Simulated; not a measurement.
# Ho2Cd6, PBE: a self-consistent calculation at fixed positions

Program: an electronic-structure code (development build), plane waves with its own PAW datasets. The cell is a known structure type with other elements put in, at an estimated volume. It was generated, and needn't be a real material.

## Input

Lengths are in Å, energies in eV and positions fractional. Keys for the starting density, mixing and convergence are left out.

```yaml
crystal:
  lattice:
    - [3.26202514, 5.64999202, 0.0]
    - [-3.26202514, 5.64999202, 0.0]
    - [0.0, 0.0, 5.00177174]
  atoms:
    - { symbol: Ho, position: [0.3333, 0.3334, 0.25], spin: 4.0 }
    - { symbol: Ho, position: [0.6666, 0.6667, 0.75], spin: -4.0 }
    - { symbol: Cd, position: [0.833, 0.833, 0.25] }
    - { symbol: Cd, position: [0.167, 0.666, 0.75] }
    - { symbol: Cd, position: [0.334, 0.833, 0.25] }
    - { symbol: Cd, position: [0.167, 0.167, 0.75] }
    - { symbol: Cd, position: [0.833, 0.334, 0.25] }
    - { symbol: Cd, position: [0.666, 0.167, 0.75] }
kpoints:
  mp_grid: { grid: [3, 3, 4], shift: [0.0, 0.0, 0.0] }
magnetization:
  spin_polarized: true
scf:
  occupations: { method: fermi_dirac }
hamiltonian:
  pseudopotentials: { kind: paw }
  xc: pbe
basis:
  ecutwfc: 420
```

## Result

- Free energy: -72167.6061 eV per cell, -9020.9508 eV per atom (its zero depends on the PAW datasets)
- Energy extrapolated to zero smearing: -72167.4605 eV per cell
- Valence electrons: 162
- k-points at the start of the run: 19 (the crystal's symmetry wasn't imposed)
- Spin: collinear
- Total spin moment of the cell: about 0.0 μB

Electrons near each atom are the smooth valence density's integral over a sphere (radii in Å: Ho 1.40, Cd 1.40). The spheres may overlap, only waves up to 11 Å⁻¹ are summed, and the values aren't ionic charges. The spin moments are the program's own, from other spheres that don't overlap.

| Atom | Electrons | Spin moment, μB |
|---|---|---|
| Ho 1 | 18.89 | 3.53 |
| Ho 2 | 18.89 | -3.53 |
| Cd 3 | 18.79 | 0.00 |
| Cd 4 | 18.79 | 0.00 |
| Cd 5 | 18.79 | 0.00 |
| Cd 6 | 18.79 | 0.00 |
| Cd 7 | 18.79 | 0.00 |
| Cd 8 | 18.79 | 0.00 |

Long-wave Fourier components of the smooth valence density, as the integral over the cell of the density times exp(-iG·r), in electrons:

| h k l | d, Å | Re | Im |
|---|---|---|---|
| 0 1 0 | 5.650 | -0.71 | 0.01 |
| 1 0 0 | 5.650 | -0.71 | -0.01 |
| 1 1 0 | 5.650 | -0.70 | 0.00 |
| 0 1 1 | 3.745 | -0.03 | 0.01 |
| 0 1 -1 | 3.745 | 0.03 | -0.01 |
| 1 0 1 | 3.745 | -0.03 | -0.01 |
| 1 0 -1 | 3.745 | 0.03 | 0.01 |
| 1 1 1 | 3.745 | 0.04 | 0.00 |
| 1 1 -1 | 3.745 | -0.04 | 0.00 |
| 1 -1 0 | 3.262 | 0.03 | 0.02 |
| 1 2 0 | 3.262 | 0.03 | -0.01 |
| 2 1 0 | 3.262 | 0.03 | 0.01 |
| 0 2 0 | 2.825 | -51.5 | 0.01 |
| 2 0 0 | 2.825 | -51.5 | -0.01 |

This state isn't known to be the ground state. An open f shell has many self-consistent states, and a run often ends in a higher one.
